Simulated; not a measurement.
# Eu2Mn4Si4, PBE +U: a self-consistent calculation at fixed positions

Program: an electronic-structure code (development build), plane waves with its own PAW datasets. The cell is a known structure type with other elements put in, at an estimated volume. It was generated, and needn't be a real material.

## Input

Lengths are in Å, energies in eV and positions fractional. Keys for the starting density, mixing and convergence are left out.

```yaml
crystal:
  lattice:
    - [4.02731726, 4.02731726, 0.0]
    - [-4.02731726, 4.02731726, 0.0]
    - [2.01365863, 2.01365863, -5.28005927]
  atoms:
    - { symbol: Eu, position: [0.0, 0.0, 0.0] }
    - { symbol: Eu, position: [0.5, 0.5, 0.0] }
    - { symbol: Mn, position: [0.0, 0.75, 0.5] }
    - { symbol: Mn, position: [0.5, 0.25, 0.5] }
    - { symbol: Mn, position: [0.0, 0.25, 0.5] }
    - { symbol: Mn, position: [0.5, 0.75, 0.5] }
    - { symbol: Si, position: [0.3797, 0.0, 0.2406] }
    - { symbol: Si, position: [0.8797, 0.5, 0.2406] }
    - { symbol: Si, position: [0.1203, 0.5, 0.7594] }
    - { symbol: Si, position: [0.6203, 0.0, 0.7594] }
kpoints:
  mp_grid: { grid: [4, 3, 4], shift: [0.0, 0.0, 0.5] }
magnetization:
  spin_polarized: true
scf:
  occupations: { method: fermi_dirac, width: 0.0275 }
hamiltonian:
  pseudopotentials: { kind: paw }
  xc: pbe
  hubbard:
    projectors: all-electron-ortho-atomic
    sites:
      - { species: Eu, l: f, u_eff: 6.16 }
      - { species: Mn, l: d, u_eff: 5.35 }
basis:
  ecutwfc: 420
```

## Result

- Free energy: -35663.8006 eV per cell, -3566.3801 eV per atom (its zero depends on the PAW datasets)
- Energy extrapolated to zero smearing: -35663.7955 eV per cell
- Valence electrons: 110
- k-points at the start of the run: 24 (the crystal's symmetry wasn't imposed)
- Spin: collinear
- Total spin moment of the cell: about -14.1 μB

Electrons near each atom are the smooth valence density's integral over a sphere (radii in Å: Eu 1.40, Mn 1.40, Si 1.40). The spheres may overlap, only waves up to 11 Å⁻¹ are summed, and the values aren't ionic charges. The spin moments are the program's own, from other spheres that don't overlap.

| Atom | Electrons | Spin moment, μB |
|---|---|---|
| Eu 1 | 14.99 | -6.87 |
| Eu 2 | 14.99 | -6.87 |
| Mn 3 | 14.49 | -3.96 |
| Mn 4 | 14.49 | -3.96 |
| Mn 5 | 14.49 | 3.98 |
| Mn 6 | 14.49 | 3.98 |
| Si 7 | 3.71 | 0.02 |
| Si 8 | 3.71 | 0.02 |
| Si 9 | 3.71 | 0.02 |
| Si 10 | 3.71 | 0.02 |

Long-wave Fourier components of the smooth valence density, as its integral over the cell times exp(-iG·r), in electrons:

| h k l | d, Å | Re | Im |
|---|---|---|---|
| 0 0 1 | 5.280 | -24.0 | 0.00 |
| 1 1 0 | 3.763 | 17.9 | 0.00 |
| 1 1 1 | 3.763 | 17.9 | 0.00 |
| 1 -1 0 | 3.763 | 17.9 | 0.00 |
| 1 -1 1 | 3.763 | 17.9 | 0.00 |
| 0 2 0 | 2.848 | -17.6 | 0.00 |
| 2 0 1 | 2.848 | -17.6 | 0.00 |
| 1 1 2 | 2.650 | 19.5 | 0.01 |
| 1 1 -1 | 2.650 | 19.5 | -0.01 |
| 1 -1 2 | 2.650 | 19.5 | -0.01 |
| 1 -1 -1 | 2.650 | 19.5 | 0.01 |
| 0 0 2 | 2.640 | 52.1 | 0.00 |
| 0 2 1 | 2.506 | 52.9 | 0.00 |
| 0 2 -1 | 2.506 | 52.9 | 0.00 |

This state isn't known to be the ground state.
